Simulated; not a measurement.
# S, a composed functional: a self-consistent calculation at fixed positions

Program: an electronic-structure code (development build), plane waves with its own PAW datasets. The system is an isolated atom, molecule or cluster in a periodic box.

## Input

Lengths are in Å, energies in eV and positions fractional. Keys for the starting density, mixing and convergence are left out.

```yaml
crystal:
  lattice:
    - [8.550193, 0.0, 0.0]
    - [0.0, 8.117143, 0.0]
    - [0.0, 0.0, 8.178547]
  atoms:
    - { symbol: S, position: [0.5, 0.5, 0.5], spin: 2.0 }
kpoints:
  mp_grid: { grid: [1, 1, 1], shift: [0.0, 0.0, 0.0] }
magnetization:
  spin_polarized: true
scf:
  occupations: { method: fermi_dirac }
hamiltonian:
  pseudopotentials: { kind: paw }
  xc: { exchange: r2scan, correlation: pbesol }
basis:
  ecutwfc: 500
```

## Result

- Free energy: -905.5162 eV per cell, -905.5162 eV per atom (its zero depends on the PAW datasets)
- Energy extrapolated to zero smearing: -905.5155 eV per cell
- Valence electrons: 6
- k-points at the start of the run: 1 (the crystal's symmetry wasn't imposed)
- Spin: collinear
- Total spin moment of the cell: about 2.0 μB

Electrons near each atom are the smooth valence density's integral over a sphere (radii in Å: S 1.32). The spheres may overlap, only waves up to 11 Å⁻¹ are summed, and the values aren't ionic charges. The spin moments are the program's own, from other spheres that don't overlap.

| Atom | Electrons | Spin moment, μB |
|---|---|---|
| S 1 | 4.73 | 2.00 |

Long-wave Fourier components of the smooth valence density, as its integral over the cell times exp(-iG·r), in electrons:

| h k l | d, Å | Re | Im |
|---|---|---|---|
| 1 0 0 | 8.550 | -5.36 | 0.00 |
| 0 0 1 | 8.178 | -5.32 | 0.00 |
| 0 1 0 | 8.117 | -5.31 | 0.00 |
| 1 0 1 | 5.910 | 4.85 | 0.00 |
| 1 0 -1 | 5.910 | 4.67 | 0.00 |
| 1 1 0 | 5.887 | 4.84 | 0.00 |
| 1 -1 0 | 5.887 | 4.66 | 0.00 |
| 0 1 1 | 5.761 | 4.64 | 0.00 |
| 0 1 -1 | 5.761 | 4.80 | 0.00 |
| 1 1 1 | 4.778 | -4.31 | 0.00 |
| 1 1 -1 | 4.778 | -4.29 | 0.00 |
| 1 -1 1 | 4.778 | -4.29 | 0.00 |
| 1 -1 -1 | 4.778 | -3.99 | 0.00 |
| 2 0 0 | 4.275 | 3.84 | 0.00 |

This state isn't known to be the ground state.
